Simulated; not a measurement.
# La3Fe9, a composed functional: a self-consistent calculation at fixed positions

Program: an electronic-structure code (development build), plane waves with its own PAW datasets. The cell is a known structure type with other elements put in, then strained and with its atoms displaced. It was generated, and needn't be a real material.

## Input

Lengths are in Å, energies in eV and positions fractional. Keys for the starting density, mixing and convergence are left out.

```yaml
crystal:
  lattice:
    - [5.197423, 0.084946, 0.000958]
    - [-2.525146, 4.440216, -0.029303]
    - [-0.047489, -3.042486, 8.624032]
  atoms:
    - { symbol: La, position: [0.001433, 0.002835, 0.001004] }
    - { symbol: Fe, position: [0.339339, 0.67353, 0.00667] }
    - { symbol: Fe, position: [0.662724, 0.329977, 0.000218] }
    - { symbol: La, position: [0.144702, 0.28658, 0.418133] }
    - { symbol: La, position: [0.860941, 0.714682, 0.576755] }
    - { symbol: Fe, position: [0.568637, 0.666544, 0.249308] }
    - { symbol: Fe, position: [0.585663, 0.182042, 0.253454] }
    - { symbol: Fe, position: [0.077217, 0.675886, 0.25098] }
    - { symbol: Fe, position: [0.417707, 0.332255, 0.749058] }
    - { symbol: Fe, position: [0.914915, 0.336556, 0.747005] }
    - { symbol: Fe, position: [0.413567, 0.826954, 0.75123] }
    - { symbol: Fe, position: [0.494089, 0.992755, 0.499023] }
kpoints:
  mp_grid: { grid: [4, 4, 2], shift: [0.5, 0.5, 0.5] }
magnetization:
  spin_polarized: false
scf:
  occupations: { method: fermi_dirac }
  lower_state_search: "off"
hamiltonian:
  pseudopotentials: { kind: paw }
  xc:
    exchange: { pbe: { weight: 1.0, kappa: 0.865, mu: 0.2274 } }
    correlation: pbe
basis:
  ecutwfc: 420
```

## Result

- Free energy: -59129.7159 eV per cell, -4927.4763 eV per atom (its zero depends on the PAW datasets)
- Energy extrapolated to zero smearing: -59129.1748 eV per cell
- Valence electrons: 177
- k-points at the start of the run: 16
- Spin: not polarised

Electrons near each atom are the smooth valence density's integral over a sphere (radii in Å: La 1.40, Fe 1.40). The spheres may overlap, only waves up to 11 Å⁻¹ are summed, and the values aren't ionic charges.

| Atom | Electrons |
|---|---|
| La 1 | 8.29 |
| Fe 2 | 15.57 |
| Fe 3 | 15.56 |
| La 4 | 8.47 |
| La 5 | 8.46 |
| Fe 6 | 15.73 |
| Fe 7 | 15.70 |
| Fe 8 | 15.69 |
| Fe 9 | 15.67 |
| Fe 10 | 15.65 |
| Fe 11 | 15.67 |
| Fe 12 | 15.72 |

Long-wave Fourier components of the smooth valence density, as its integral over the cell times exp(-iG·r), in electrons:

| h k l | d, Å | Re | Im |
|---|---|---|---|
| 0 0 1 | 8.604 | 7.37 | -1.09 |
| 1 0 0 | 4.486 | -36.5 | -1.14 |
| 0 1 -1 | 4.424 | -34.1 | -0.16 |
| 1 -1 0 | 4.363 | -35.3 | -1.28 |
| 1 0 -1 | 4.307 | -9.21 | -0.19 |
| 0 0 2 | 4.302 | -26.8 | -0.68 |
| 0 1 0 | 4.216 | -10.2 | 0.77 |
| 1 -1 1 | 4.201 | -8.96 | -0.35 |
| 1 0 1 | 3.714 | 6.36 | 0.89 |
| 0 1 -2 | 3.703 | 9.00 | -0.41 |
| 1 -1 -1 | 3.642 | 8.72 | 0.80 |
| 1 0 -2 | 3.428 | -1.17 | 0.55 |
| 1 -1 2 | 3.374 | -0.68 | 0.95 |
| 0 1 1 | 3.363 | -0.34 | 0.01 |

This state isn't known to be the ground state.
